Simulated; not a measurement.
# NP, a composed functional: a self-consistent calculation at fixed positions

Program: an electronic-structure code (development build), plane waves with its own PAW datasets. The cell is a known structure type with other elements put in, at an estimated volume, with no exact symmetry. It was generated, and needn't be a real material.

## Input

Lengths are in Å, energies in eV and positions fractional. Keys for the starting density, mixing and convergence are left out.

```yaml
crystal:
  lattice:
    - [0.01326299, 2.30772128, 2.26520554]
    - [2.26005316, 0.05095178, 2.22751675]
    - [2.22059469, 2.23057402, 0.09041025]
  atoms:
    - { symbol: "N", position: [0.973127, 0.89169, 0.04466] }
    - { symbol: P, position: [0.503708, 0.467399, 0.541576] }
kpoints:
  mp_grid: { grid: [7, 7, 7], shift: [0.5, 0.5, 0.5] }
magnetization:
  spin_polarized: false
scf:
  occupations: { method: fermi_dirac }
  lower_state_search: "off"
hamiltonian:
  pseudopotentials: { kind: paw }
  xc: { exchange: slater, correlation: pbe }
basis:
  ecutwfc: 420
```

## Result

- Free energy: -1076.9103 eV per cell, -538.4552 eV per atom (its zero depends on the PAW datasets)
- Energy extrapolated to zero smearing: -1076.9070 eV per cell
- Valence electrons: 10
- k-points at the start of the run: 172
- Spin: not polarised

Electrons near each atom are the smooth valence density's integral over a sphere (radii in Å: N 1.02, P 1.39). The spheres may overlap, only waves up to 11 Å⁻¹ are summed, and the values aren't ionic charges.

| Atom | Electrons |
|---|---|
| N 1 | 4.67 |
| P 2 | 4.52 |

Long-wave Fourier components of the smooth valence density, as its integral over the cell times exp(-iG·r), in electrons:

| h k l | d, Å | Re | Im |
|---|---|---|---|
| 1 1 1 | 2.630 | 1.32 | 1.58 |
| 1 0 0 | 2.608 | 1.72 | 0.49 |
| 0 1 0 | 2.550 | 1.18 | 1.51 |
| 0 0 1 | 2.490 | 1.69 | -0.51 |
| 1 0 1 | 2.241 | 2.96 | -0.42 |
| 0 1 1 | 2.233 | 2.79 | 0.94 |
| 1 1 0 | 2.198 | 2.06 | 1.90 |
| 2 1 1 | 1.617 | 0.81 | 0.85 |
| 1 -1 0 | 1.592 | 0.93 | -0.56 |
| 1 2 1 | 1.586 | 0.23 | 1.08 |
| 1 1 2 | 1.572 | 0.97 | 0.37 |
| 1 0 -1 | 1.548 | 0.84 | 0.44 |
| 0 1 -1 | 1.526 | 0.45 | 0.78 |
| 2 0 1 | 1.372 | 0.89 | -0.03 |

This state isn't known to be the ground state.
